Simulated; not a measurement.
# Yb2As2Se4, PBE: a self-consistent calculation at fixed positions

Program: an electronic-structure code (development build), plane waves with its own PAW datasets. The cell is a known structure type with other elements put in, at an estimated volume. It was generated, and needn't be a real material.

## Input

Lengths are in Å, energies in eV and positions fractional. Keys for the starting density, mixing and convergence are left out.

```yaml
crystal:
  lattice:
    - [5.76031526, 0.0, 0.0]
    - [-0.15320453, 5.78896772, 0.0]
    - [-0.08405867, -0.27697745, 5.78039521]
  atoms:
    - { symbol: Yb, position: [0.28051, 0.71827, 0.05509] }
    - { symbol: Yb, position: [0.71949, 0.28173, 0.94491] }
    - { symbol: As, position: [0.19532, 0.25035, 0.46241] }
    - { symbol: As, position: [0.80468, 0.74965, 0.53759] }
    - { symbol: Se, position: [0.2405, 0.73007, 0.50507] }
    - { symbol: Se, position: [0.7595, 0.26993, 0.49493] }
    - { symbol: Se, position: [0.25594, 0.26957, 0.03252] }
    - { symbol: Se, position: [0.74406, 0.73043, 0.96748] }
kpoints:
  mp_grid: { grid: [3, 3, 3], shift: [0.0, 0.5, 0.5] }
magnetization:
  spin_polarized: true
scf:
  occupations: { method: fermi_dirac }
hamiltonian:
  pseudopotentials: { kind: paw }
  xc: pbe
basis:
  ecutwfc: 420
```

## Result

- Free energy: -59184.4526 eV per cell, -7398.0566 eV per atom (its zero depends on the PAW datasets)
- Energy extrapolated to zero smearing: -59184.3529 eV per cell
- Valence electrons: 142
- k-points at the start of the run: 14
- Spin: collinear, with every site's spin moment under 0.01 μB

Electrons near each atom are the smooth valence density's integral over a sphere (radii in Å: Yb 1.40, As 1.40, Se 1.40). The spheres may overlap, only waves up to 11 Å⁻¹ are summed, and the values aren't ionic charges.

| Atom | Electrons |
|---|---|
| Yb 1 | 22.20 |
| Yb 2 | 22.20 |
| As 3 | 13.84 |
| As 4 | 13.84 |
| Se 5 | 15.06 |
| Se 6 | 15.06 |
| Se 7 | 15.21 |
| Se 8 | 15.21 |

Long-wave Fourier components of the smooth valence density, as its integral over the cell times exp(-iG·r), in electrons:

| h k l | d, Å | Re | Im |
|---|---|---|---|
| 0 1 0 | 5.782 | -15.5 | 0.00 |
| 0 0 1 | 5.780 | 13.6 | 0.00 |
| 1 0 0 | 5.758 | 1.40 | 0.00 |
| 0 1 -1 | 4.189 | -8.43 | 0.00 |
| 1 -1 0 | 4.136 | -13.1 | 0.00 |
| 1 0 -1 | 4.112 | 5.25 | 0.00 |
| 1 0 1 | 4.047 | -39.2 | 0.00 |
| 1 1 0 | 4.026 | 15.7 | 0.00 |
| 0 1 1 | 3.994 | -5.67 | 0.00 |
| 1 -1 1 | 3.401 | 2.72 | 0.00 |
| 1 1 -1 | 3.374 | 7.99 | 0.00 |
| 1 -1 -1 | 3.328 | -10.5 | 0.00 |
| 1 1 1 | 3.237 | 6.09 | 0.00 |
| 0 2 0 | 2.891 | -90.3 | 0.00 |

This state isn't known to be the ground state.
